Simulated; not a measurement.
# Ce3YbBi2, PBE: a self-consistent calculation at fixed positions

Program: an electronic-structure code (development build), plane waves with its own PAW datasets. The cell is a known structure type with other elements put in, at an estimated volume. It was generated, and needn't be a real material.

## Input

Lengths are in Å, energies in eV and positions fractional. Keys for the starting density, mixing and convergence are left out.

```yaml
crystal:
  lattice:
    - [2.58454581, 4.47656072, 0.0]
    - [-2.58454581, 4.47656072, 0.0]
    - [0.0, 0.0, 8.23453063]
  atoms:
    - { symbol: Ce, position: [0.3333, 0.3334, 0.644], spin: 1.0 }
    - { symbol: Ce, position: [0.6667, 0.6666, 0.356], spin: 1.0 }
    - { symbol: Ce, position: [0.0, 0.0, 0.5], spin: 1.0 }
    - { symbol: Yb, position: [0.0, 0.0, 0.0], spin: 1.0 }
    - { symbol: Bi, position: [0.3333, 0.3334, 0.25219] }
    - { symbol: Bi, position: [0.6667, 0.6666, 0.74781] }
kpoints:
  mp_grid: { grid: [4, 4, 3], shift: [0.0, 0.0, 0.5] }
magnetization:
  spin_polarized: true
scf:
  occupations: { method: fermi_dirac }
hamiltonian:
  pseudopotentials: { kind: paw }
  xc: pbe
basis:
  ecutwfc: 420
```

## Result

- Free energy: -58316.8456 eV per cell, -9719.4743 eV per atom (its zero depends on the PAW datasets)
- Energy extrapolated to zero smearing: -58316.5600 eV per cell
- Valence electrons: 90
- k-points at the start of the run: 17
- Spin: collinear
- Total spin moment of the cell: about 3.7 μB

Electrons near each atom are the smooth valence density's integral over a sphere (radii in Å: Ce 1.40, Yb 1.40, Bi 1.40). The spheres may overlap, only waves up to 11 Å⁻¹ are summed, and the values aren't ionic charges. The spin moments are the program's own, from other spheres that don't overlap.

| Atom | Electrons | Spin moment, μB |
|---|---|---|
| Ce 1 | 9.55 | 0.91 |
| Ce 2 | 9.55 | 0.91 |
| Ce 3 | 9.58 | 1.14 |
| Yb 4 | 21.91 | 0.01 |
| Bi 5 | 13.03 | -0.02 |
| Bi 6 | 13.03 | -0.02 |

Long-wave Fourier components of the smooth valence density, as its integral over the cell times exp(-iG·r), in electrons:

| h k l | d, Å | Re | Im |
|---|---|---|---|
| 0 0 1 | 8.235 | -1.29 | 0.00 |
| 0 1 0 | 4.477 | 8.63 | 0.00 |
| 1 0 0 | 4.477 | 8.65 | 0.00 |
| 1 1 0 | 4.477 | 8.65 | 0.00 |
| 0 0 2 | 4.117 | 2.11 | 0.00 |
| 0 1 1 | 3.933 | 7.86 | 0.00 |
| 0 1 -1 | 3.933 | 24.9 | 0.00 |
| 1 0 1 | 3.933 | 7.85 | 0.00 |
| 1 0 -1 | 3.933 | 24.9 | 0.00 |
| 1 1 1 | 3.933 | 24.9 | 0.00 |
| 1 1 -1 | 3.933 | 7.85 | 0.00 |
| 0 1 2 | 3.030 | 22.7 | 0.00 |
| 0 1 -2 | 3.030 | 37.8 | 0.00 |
| 1 0 2 | 3.030 | 22.6 | 0.00 |

This state isn't known to be the ground state. An open f shell has many self-consistent states, and a run often ends in a higher one.
